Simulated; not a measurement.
# ScN, a composed functional: a self-consistent calculation at fixed positions

Program: an electronic-structure code (development build), plane waves with its own PAW datasets. The cell is a known structure type with other elements put in, at an estimated volume. It was generated, and needn't be a real material.

## Input

Lengths are in Å, energies in eV and positions fractional. Keys for the starting density, mixing and convergence are left out.

```yaml
crystal:
  lattice:
    - [0.0, 2.280994, 2.280994]
    - [2.280994, 0.0, 2.280994]
    - [2.280994, 2.280994, 0.0]
  atoms:
    - { symbol: Sc, position: [0.0, 0.0, 0.0] }
    - { symbol: "N", position: [0.5, 0.5, 0.5] }
kpoints:
  mp_grid: { grid: [7, 7, 7], shift: [0.0, 0.0, 0.0] }
magnetization:
  spin_polarized: false
scf:
  occupations: { method: cold, width: 0.1303 }
  lower_state_search: "off"
hamiltonian:
  pseudopotentials: { kind: paw }
  xc:
    exchange: { pbe: { weight: 1.0, kappa: 1.253, mu: 0.1458 } }
    correlation: pbe
basis:
  ecutwfc: 420
```

## Result

- Free energy: -2499.6350 eV per cell, -1249.8175 eV per atom (its zero depends on the PAW datasets)
- Energy extrapolated to zero smearing: -2499.6347 eV per cell
- Valence electrons: 16
- k-points at the start of the run: 20
- Spin: not polarised

Electrons near each atom are the smooth valence density's integral over a sphere (radii in Å: Sc 1.40, N 1.02). The spheres may overlap, only waves up to 11 Å⁻¹ are summed, and the values aren't ionic charges.

| Atom | Electrons |
|---|---|
| Sc 1 | 9.87 |
| N 2 | 4.85 |

Long-wave Fourier components of the smooth valence density, as its integral over the cell times exp(-iG·r), in electrons:

| h k l | d, Å | Re | Im |
|---|---|---|---|
| 0 0 1 | 2.634 | 2.54 | 0.00 |
| 0 1 0 | 2.634 | 2.54 | 0.00 |
| 1 0 0 | 2.634 | 2.54 | 0.00 |
| 1 1 1 | 2.634 | 2.54 | 0.00 |
| 0 1 1 | 2.281 | 7.38 | 0.00 |
| 1 0 1 | 2.281 | 7.38 | 0.00 |
| 1 1 0 | 2.281 | 7.38 | 0.00 |
| 0 1 -1 | 1.613 | 4.01 | 0.00 |
| 1 0 -1 | 1.613 | 4.01 | 0.00 |
| 1 1 2 | 1.613 | 4.01 | 0.00 |
| 1 2 1 | 1.613 | 4.01 | 0.00 |
| 1 -1 0 | 1.613 | 4.01 | 0.00 |
| 2 1 1 | 1.613 | 4.01 | 0.00 |
| 0 1 2 | 1.375 | 1.17 | 0.00 |

This state isn't known to be the ground state.
